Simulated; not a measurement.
# S2KCr, r2SCAN: a self-consistent calculation at fixed positions

Program: an electronic-structure code (development build), plane waves with its own PAW datasets. The cell matches entry 1538538 of the Crystallography Open Database, at 1.014 times its volume per atom.

## Input

Lengths are in Å, energies in eV and positions fractional. Keys for the starting density, mixing and convergence are left out.

```yaml
crystal:
  lattice:
    - [3.634509, 0.0, 0.0]
    - [-1.817254, 3.147577, 0.0]
    - [0.0, -2.098381, 7.085514]
  atoms:
    - { symbol: S, position: [0.276, 0.552, 0.828] }
    - { symbol: S, position: [0.724, 0.448, 0.172] }
    - { symbol: K, position: [0.5, 0.0, 0.5] }
    - { symbol: Cr, position: [0.0, 0.0, 0.0] }
kpoints:
  mp_grid: { grid: [6, 6, 3], shift: [0.0, 0.5, 0.5] }
magnetization:
  spin_polarized: false
scf:
  occupations: { method: fermi_dirac, width: 0.0674 }
  lower_state_search: "off"
hamiltonian:
  pseudopotentials: { kind: paw }
  xc: r2scan
basis:
  ecutwfc: 500
```

## Result

- Free energy: -6739.5452 eV per cell, -1684.8863 eV per atom (its zero depends on the PAW datasets)
- Energy extrapolated to zero smearing: -6739.4930 eV per cell
- Valence electrons: 35
- k-points at the start of the run: 33
- Spin: not polarised

Electrons near each atom are the smooth valence density's integral over a sphere (radii in Å: S 1.32, K 1.40, Cr 1.40). The spheres may overlap, only waves up to 11 Å⁻¹ are summed, and the values aren't ionic charges.

| Atom | Electrons |
|---|---|
| S 1 | 5.43 |
| S 2 | 5.43 |
| K 3 | 7.88 |
| Cr 4 | 13.35 |

Long-wave Fourier components of the smooth valence density, as its integral over the cell times exp(-iG·r), in electrons:

| h k l | d, Å | Re | Im |
|---|---|---|---|
| 0 0 1 | 7.085 | 9.95 | 0.00 |
| 0 0 2 | 3.543 | 12.1 | 0.00 |
| 0 1 -1 | 3.114 | 3.43 | 0.00 |
| 1 -1 0 | 3.114 | 3.43 | 0.00 |
| 1 0 0 | 3.114 | 3.43 | 0.00 |
| 0 1 0 | 3.018 | 9.35 | 0.00 |
| 1 0 -1 | 3.018 | 9.34 | 0.00 |
| 1 -1 1 | 3.018 | 9.34 | 0.00 |
| 0 1 -2 | 2.708 | 16.7 | 0.00 |
| 1 0 1 | 2.708 | 16.7 | 0.00 |
| 1 -1 -1 | 2.708 | 16.7 | 0.00 |
| 0 1 1 | 2.530 | 1.36 | 0.00 |
| 1 0 -2 | 2.530 | 1.35 | 0.00 |
| 1 -1 2 | 2.530 | 1.35 | 0.00 |

This state isn't known to be the ground state.
